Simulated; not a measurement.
# O2NaTl, HSE06: a self-consistent calculation at fixed positions

Program: an electronic-structure code (development build), plane waves with its own PAW datasets. The cell is strained, with displaced atoms. It was generated, and needn't be a real material.

## Input

Lengths are in Å, energies in eV and positions fractional. Keys for the starting density, mixing and convergence are left out.

```yaml
crystal:
  lattice:
    - [1.716789, 2.969368, 0.034167]
    - [-1.702204, 2.960947, 0.035487]
    - [-0.007027, -1.910747, 5.591123]
  atoms:
    - { symbol: O, position: [0.226999, 0.314532, 0.732186] }
    - { symbol: O, position: [0.758443, 0.699887, 0.246965] }
    - { symbol: Na, position: [0.556916, 0.499941, 0.526499] }
    - { symbol: Tl, position: [0.002277, 0.013964, 0.99597] }
kpoints:
  mp_grid: { grid: [4, 4, 2], shift: [0, 0, 0] }
magnetization:
  spin_polarized: false
scf:
  occupations: { method: gaussian, width: 0.2005 }
hamiltonian:
  pseudopotentials: { kind: paw }
  xc: hse06
basis:
  ecutwfc: 420
```

## Result

The hybrid ran on the mesh above. Its free energy and density were then corrected to a 6×6×3 mesh, by adding the change that a PBE run showed between the two meshes.

- Free energy: -14066.8318 eV per cell, -3516.7079 eV per atom (its zero depends on the PAW datasets)
- Valence electrons: 34
- k-points at the start of the run: 20
- Spin: not polarised

Electrons near each atom are the smooth valence density's integral over a sphere (radii in Å: O 0.95, Na 1.40, Tl 1.40). The spheres may overlap, only waves up to 11 Å⁻¹ are summed, and the values aren't ionic charges.

| Atom | Electrons |
|---|---|
| O 1 | 5.56 |
| O 2 | 5.53 |
| Na 3 | 8.53 |
| Tl 4 | 11.08 |

Long-wave Fourier components of the smooth valence density, as the integral over the cell of the density times exp(-iG·r), in electrons:

| h k l | d, Å | Re | Im |
|---|---|---|---|
| 0 0 1 | 5.613 | 1.98 | 1.57 |
| 1 0 0 | 2.929 | 1.39 | 2.25 |
| 0 1 0 | 2.917 | -3.11 | -0.46 |
| 1 1 -1 | 2.908 | 2.82 | 0.25 |
| 1 1 0 | 2.817 | 4.16 | -2.93 |
| 0 0 2 | 2.807 | 4.04 | -2.92 |
| 1 0 -1 | 2.790 | 4.17 | -1.32 |
| 0 1 -1 | 2.778 | 4.87 | 1.24 |
| 1 0 1 | 2.438 | 18.1 | -2.13 |
| 0 1 1 | 2.433 | 18.6 | -1.19 |
| 1 1 -2 | 2.397 | 18.1 | -1.87 |
| 1 1 1 | 2.252 | -1.71 | 2.42 |
| 1 0 -2 | 2.215 | -1.11 | -0.15 |
| 0 1 -2 | 2.208 | 2.10 | -3.03 |

This state isn't known to be the ground state.
